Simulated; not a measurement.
# Pt4Tb2, PBE +U with spin-orbit coupling: a self-consistent calculation at fixed positions

Program: an electronic-structure code (development build), plane waves with its own PAW datasets. The cell matches entry 1523487 of the Crystallography Open Database, at 1.044 times its volume per atom.

## Input

Lengths are in Å, energies in eV and positions fractional. Keys for the starting density, mixing and convergence are left out.

```yaml
crystal:
  lattice:
    - [0.0, 3.860704, 3.860704]
    - [3.860704, 0.0, 3.860704]
    - [3.860704, 3.860704, 0.0]
  atoms:
    - { symbol: Pt, position: [0.625, 0.625, 0.625] }
    - { symbol: Pt, position: [0.125, 0.625, 0.625] }
    - { symbol: Pt, position: [0.625, 0.625, 0.125] }
    - { symbol: Pt, position: [0.625, 0.125, 0.625] }
    - { symbol: Tb, position: [0.0, 0.0, 0.0] }
    - { symbol: Tb, position: [0.25, 0.25, 0.25] }
kpoints:
  mp_grid: { grid: [4, 4, 4], shift: [0.0, 0.0, 0.0] }
magnetization:
  noncollinear: true
  spin_orbit: true
scf:
  occupations: { method: fermi_dirac }
hamiltonian:
  pseudopotentials: { kind: paw_fr }
  xc: pbe
  hubbard:
    projectors: all-electron-ortho-atomic
    sites: [{ species: Pt, l: d, u_eff: 1.9 }]
basis:
  ecutwfc: 420
```

## Result

- Free energy: -70135.1979 eV per cell, -11689.1997 eV per atom (its zero depends on the PAW datasets)
- Energy extrapolated to zero smearing: -70134.6959 eV per cell
- Valence electrons: 110
- k-points at the start of the run: 8
- Spin: spinor wavefunctions, with every site's spin moment under 0.01 μB

Electrons near each atom are the smooth valence density's integral over a sphere (radii in Å: Pt 1.40, Tb 1.40). The spheres may overlap, only waves up to 11 Å⁻¹ are summed, and the values aren't ionic charges.

| Atom | Electrons |
|---|---|
| Pt 1 | 17.09 |
| Pt 2 | 17.09 |
| Pt 3 | 17.09 |
| Pt 4 | 17.09 |
| Tb 5 | 16.84 |
| Tb 6 | 16.84 |

Eigenvalues of the Hubbard occupation matrices (spin and orbital together):

- Pt 1 5d: 0.85 0.85 0.85 0.85 0.91 0.91 0.94 0.94 0.95 0.95
- Pt 2 5d: 0.85 0.85 0.85 0.85 0.91 0.91 0.94 0.94 0.95 0.95
- Pt 3 5d: 0.85 0.85 0.85 0.85 0.91 0.91 0.94 0.94 0.95 0.95
- Pt 4 5d: 0.85 0.85 0.85 0.85 0.91 0.91 0.94 0.94 0.95 0.95

Long-wave Fourier components of the smooth valence density, as its integral over the cell times exp(-iG·r), in electrons:

| h k l | d, Å | Re | Im |
|---|---|---|---|
| 1 1 1 | 4.458 | -5.39 | -5.39 |
| 0 0 1 | 4.458 | -5.39 | 5.39 |
| 0 1 0 | 4.458 | -5.39 | 5.39 |
| 1 0 0 | 4.458 | -5.39 | 5.39 |
| 1 1 2 | 2.730 | 21.4 | 0.00 |
| 1 2 1 | 2.730 | 21.4 | 0.00 |
| 1 -1 0 | 2.730 | 21.4 | 0.00 |
| 2 1 1 | 2.730 | 21.4 | 0.00 |
| 0 1 -1 | 2.730 | 21.4 | 0.00 |
| 1 0 -1 | 2.730 | 21.4 | 0.00 |
| 0 1 2 | 2.328 | 20.7 | 20.7 |
| 0 2 1 | 2.328 | 20.7 | 20.7 |
| 1 0 2 | 2.328 | 20.7 | 20.7 |
| 1 2 0 | 2.328 | 20.7 | 20.7 |

A later search on this cell and these settings reached a lower state, so the state above isn't the ground state. An open f shell has many self-consistent states, and a run often ends in a higher one.
